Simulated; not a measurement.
# TmRu2Ge2, PBE: a self-consistent calculation at fixed positions

Program: an electronic-structure code (development build), plane waves with its own PAW datasets. The cell is strained, with displaced atoms. It was generated, and needn't be a real material.

## Input

Lengths are in Å, energies in eV and positions fractional. Keys for the starting density, mixing and convergence are left out.

```yaml
crystal:
  lattice:
    - [0.009824, 4.282034, -0.060669]
    - [4.425285, 0.009824, 0.082425]
    - [2.121467, 2.216654, -4.872645]
  atoms:
    - { symbol: Tm, position: [0.007785, 0.98036, 0.983958] }
    - { symbol: Ru, position: [0.786424, 0.276384, 0.469996] }
    - { symbol: Ru, position: [0.224981, 0.755984, 0.519658] }
    - { symbol: Ge, position: [0.370452, 0.394447, 0.258467] }
    - { symbol: Ge, position: [0.631855, 0.595244, 0.758718] }
kpoints:
  mp_grid: { grid: [5, 5, 4], shift: [0.5, 0.0, 0.0] }
magnetization:
  spin_polarized: false
scf:
  occupations: { method: fermi_dirac }
  lower_state_search: "off"
hamiltonian:
  pseudopotentials: { kind: paw }
  xc: pbe
basis:
  ecutwfc: 420
```

## Result

- Free energy: -33260.7013 eV per cell, -6652.1403 eV per atom (its zero depends on the PAW datasets)
- Energy extrapolated to zero smearing: -33260.4670 eV per cell
- Valence electrons: 83
- k-points at the start of the run: 51
- Spin: not polarised

Electrons near each atom are the smooth valence density's integral over a sphere (radii in Å: Tm 1.40, Ru 1.40, Ge 1.40). The spheres may overlap, only waves up to 11 Å⁻¹ are summed, and the values aren't ionic charges.

| Atom | Electrons |
|---|---|
| Tm 1 | 20.80 |
| Ru 2 | 15.27 |
| Ru 3 | 15.26 |
| Ge 4 | 13.50 |
| Ge 5 | 13.39 |

Long-wave Fourier components of the smooth valence density, as its integral over the cell times exp(-iG·r), in electrons:

| h k l | d, Å | Re | Im |
|---|---|---|---|
| 0 0 1 | 4.879 | -6.63 | 1.11 |
| 0 1 0 | 4.088 | -1.57 | 1.84 |
| 0 1 1 | 3.971 | 2.30 | 4.47 |
| 1 0 1 | 3.962 | 0.94 | 1.93 |
| 1 0 0 | 3.879 | 7.46 | -0.93 |
| 1 1 1 | 3.084 | 15.6 | 4.34 |
| 1 -1 0 | 3.068 | 15.4 | -4.82 |
| 0 1 -1 | 2.670 | 29.0 | 0.73 |
| 1 -1 1 | 2.654 | 34.9 | 0.30 |
| 1 0 2 | 2.627 | 24.4 | 0.77 |
| 1 1 0 | 2.614 | 32.6 | -1.08 |
| 1 1 2 | 2.600 | 28.4 | 2.86 |
| 0 1 2 | 2.574 | 31.7 | 3.33 |
| 1 0 -1 | 2.555 | 21.3 | -1.16 |

This state isn't known to be the ground state.
